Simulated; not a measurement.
# ThAu2In, a composed functional: a self-consistent calculation at fixed positions

Program: an electronic-structure code (development build), plane waves with its own PAW datasets. The cell is disordered. It was generated, and needn't be a real material.

## Input

Lengths are in Å, energies in eV and positions fractional. Keys for the starting density, mixing and convergence are left out.

```yaml
crystal:
  lattice:
    - [4.125636, 0.408123, 0.139744]
    - [-0.704761, 4.44114, -0.206642]
    - [-0.105931, 0.902191, 4.929754]
  atoms:
    - { symbol: Th, position: [0.74264, 0.433089, 0.503246] }
    - { symbol: Au, position: [0.328175, 0.409433, 0.014225] }
    - { symbol: Au, position: [0.274354, 0.871677, 0.262007] }
    - { symbol: In, position: [0.249862, 0.9427, 0.75209] }
kpoints:
  mp_grid: { grid: [4, 4, 4], shift: [0.5, 0.5, 0.0] }
magnetization:
  spin_polarized: false
scf:
  occupations: { method: fermi_dirac }
  lower_state_search: "off"
hamiltonian:
  pseudopotentials: { kind: paw }
  xc: { exchange: rpbe, correlation: pbe }
basis:
  ecutwfc: 420
```

## Result

- Free energy: -45184.7195 eV per cell, -11296.1799 eV per atom (its zero depends on the PAW datasets)
- Energy extrapolated to zero smearing: -45184.6665 eV per cell
- Valence electrons: 63
- k-points at the start of the run: 32
- Spin: not polarised

Electrons near each atom are the smooth valence density's integral over a sphere (radii in Å: Th 1.40, Au 1.40, In 1.40). The spheres may overlap, only waves up to 11 Å⁻¹ are summed, and the values aren't ionic charges.

| Atom | Electrons |
|---|---|
| Th 1 | 8.55 |
| Au 2 | 18.17 |
| Au 3 | 18.24 |
| In 4 | 11.92 |

Long-wave Fourier components of the smooth valence density, as its integral over the cell times exp(-iG·r), in electrons:

| h k l | d, Å | Re | Im |
|---|---|---|---|
| 0 0 1 | 4.963 | 7.05 | -6.54 |
| 0 1 0 | 4.450 | 0.75 | 3.46 |
| 1 0 0 | 4.138 | -9.42 | -30.5 |
| 0 1 1 | 3.567 | -1.11 | -5.96 |
| 1 0 1 | 3.240 | -10.8 | -12.0 |
| 1 -1 0 | 3.133 | -3.53 | -12.2 |
| 1 0 -1 | 3.119 | -0.20 | -16.1 |
| 0 1 -1 | 3.107 | -12.4 | -5.29 |
| 1 1 0 | 2.937 | 10.3 | -7.67 |
| 1 -1 -1 | 2.735 | 10.2 | 2.99 |
| 1 1 1 | 2.670 | -3.51 | 9.60 |
| 1 -1 1 | 2.572 | 11.1 | 12.8 |
| 0 0 2 | 2.481 | -3.79 | -0.16 |
| 1 1 -1 | 2.406 | -1.30 | 15.0 |

This state isn't known to be the ground state.
